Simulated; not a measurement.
# VSi15C16, PBE +U: a self-consistent calculation at fixed positions

Program: an electronic-structure code (development build), plane waves with its own PAW datasets. The cell is a slab in vacuum. It was generated, and needn't be a real material.

## Input

Lengths are in Å, energies in eV and positions fractional. Keys for the starting density, mixing and convergence are left out.

```yaml
crystal:
  lattice:
    - [12.5739473, 0.0, 0.0]
    - [-6.28697365, 10.88935779, 0.0]
    - [0.0, 0.0, 12.0]
  atoms:
    - { symbol: V, position: [0.0, 0.0, 0.5], spin: 3.0 }
    - { symbol: Si, position: [0.0, 0.25, 0.5] }
    - { symbol: Si, position: [0.0, 0.5, 0.5] }
    - { symbol: Si, position: [0.0, 0.75, 0.5] }
    - { symbol: Si, position: [0.25, 0.0, 0.5] }
    - { symbol: Si, position: [0.25, 0.25, 0.5] }
    - { symbol: Si, position: [0.25, 0.5, 0.5] }
    - { symbol: Si, position: [0.25, 0.75, 0.5] }
    - { symbol: Si, position: [0.5, 0.0, 0.5] }
    - { symbol: Si, position: [0.5, 0.25, 0.5] }
    - { symbol: Si, position: [0.5, 0.5, 0.5] }
    - { symbol: Si, position: [0.5, 0.75, 0.5] }
    - { symbol: Si, position: [0.75, 0.0, 0.5] }
    - { symbol: Si, position: [0.75, 0.25, 0.5] }
    - { symbol: Si, position: [0.75, 0.5, 0.5] }
    - { symbol: Si, position: [0.75, 0.75, 0.5] }
    - { symbol: C, position: [0.084927261, 0.169854522, 0.5] }
    - { symbol: C, position: [0.083333333, 0.416666667, 0.5] }
    - { symbol: C, position: [0.083333333, 0.666666667, 0.5] }
    - { symbol: C, position: [0.084927261, 0.915072739, 0.5] }
    - { symbol: C, position: [0.333333333, 0.166666667, 0.5] }
    - { symbol: C, position: [0.333333333, 0.416666667, 0.5] }
    - { symbol: C, position: [0.333333333, 0.666666667, 0.5] }
    - { symbol: C, position: [0.333333333, 0.916666667, 0.5] }
    - { symbol: C, position: [0.583333333, 0.166666667, 0.5] }
    - { symbol: C, position: [0.583333333, 0.416666667, 0.5] }
    - { symbol: C, position: [0.583333333, 0.666666667, 0.5] }
    - { symbol: C, position: [0.583333333, 0.916666667, 0.5] }
    - { symbol: C, position: [0.833333333, 0.166666667, 0.5] }
    - { symbol: C, position: [0.833333333, 0.416666667, 0.5] }
    - { symbol: C, position: [0.833333333, 0.666666667, 0.5] }
    - { symbol: C, position: [0.830145478, 0.915072739, 0.5] }
kpoints:
  mp_grid: { grid: [2, 2, 1], shift: [0.0, 0.0, 0.0] }
magnetization:
  spin_polarized: true
scf:
  occupations: { method: fermi_dirac, width: 0.0247 }
hamiltonian:
  pseudopotentials: { kind: paw }
  xc: pbe
  hubbard:
    projectors: all-electron-ortho-atomic
    sites: [{ species: V, l: d, u_eff: 3.54 }]
basis:
  ecutwfc: 420
total_charge: -2
```

## Result

- Free energy: -16448.7368 eV per cell, -514.0230 eV per atom (its zero depends on the PAW datasets)
- Energy extrapolated to zero smearing: -16448.7368 eV per cell
- Valence electrons: 139
- k-points at the start of the run: 2
- Spin: collinear
- Total spin moment of the cell: about 3.0 μB

Electrons near each atom are the smooth valence density's integral over a sphere (radii in Å: V 1.40, Si 1.40, C 1.06). The spheres may overlap, only waves up to 11 Å⁻¹ are summed, and the values aren't ionic charges. The spin moments are the program's own, from other spheres that don't overlap.

| Atom | Electrons | Spin moment, μB |
|---|---|---|
| V 1 | 13.10 | 1.48 |
| Si 2 | 4.32 | 0.01 |
| Si 3 | 4.29 | 0.01 |
| Si 4 | 4.32 | 0.01 |
| Si 5 | 4.32 | 0.01 |
| Si 6 | 4.32 | 0.01 |
| Si 7 | 4.28 | 0.01 |
| Si 8 | 4.28 | 0.01 |
| Si 9 | 4.29 | 0.01 |
| Si 10 | 4.28 | 0.00 |
| Si 11 | 4.29 | 0.01 |
| Si 12 | 4.28 | 0.01 |
| Si 13 | 4.32 | 0.01 |
| Si 14 | 4.28 | 0.00 |
| Si 15 | 4.28 | 0.00 |
| Si 16 | 4.32 | 0.01 |
| C 17 | 4.16 | -0.07 |
| C 18 | 4.12 | -0.01 |
| C 19 | 4.12 | -0.01 |
| C 20 | 4.16 | -0.07 |
| C 21 | 4.12 | -0.01 |
| C 22 | 4.12 | -0.01 |
| C 23 | 4.12 | -0.01 |
| C 24 | 4.12 | -0.01 |
| C 25 | 4.13 | 0.00 |
| C 26 | 4.13 | 0.00 |
| C 27 | 4.12 | -0.01 |
| C 28 | 4.12 | -0.01 |
| C 29 | 4.12 | -0.01 |
| C 30 | 4.13 | 0.00 |
| C 31 | 4.12 | -0.01 |
| C 32 | 4.16 | -0.07 |

Eigenvalues of the Hubbard occupation matrices (spin up; spin down):

- V 1 3d: 0.32 0.32 0.75 0.75 0.86; 0.06 0.07 0.07 0.24 0.24

Long-wave Fourier components of the smooth valence density, as its integral over the cell times exp(-iG·r), in electrons:

| h k l | d, Å | Re | Im |
|---|---|---|---|
| 0 0 1 | 12.000 | -131 | 0.00 |
| 0 1 0 | 10.889 | 8.99 | 0.08 |
| 1 0 0 | 10.889 | 8.99 | -0.08 |
| 1 -1 0 | 10.889 | 8.99 | 0.08 |
| 0 1 1 | 8.064 | -8.79 | -0.07 |
| 0 1 -1 | 8.064 | -8.79 | -0.07 |
| 1 0 1 | 8.064 | -8.79 | 0.07 |
| 1 0 -1 | 8.064 | -8.79 | 0.07 |
| 1 -1 1 | 8.064 | -8.79 | -0.07 |
| 1 -1 -1 | 8.064 | -8.79 | -0.07 |
| 1 1 0 | 6.287 | 8.47 | 0.00 |
| 1 -2 0 | 6.287 | 8.47 | 0.00 |
| 2 -1 0 | 6.287 | 8.47 | 0.00 |
| 0 0 2 | 6.000 | 111 | 0.00 |

This state isn't known to be the ground state.
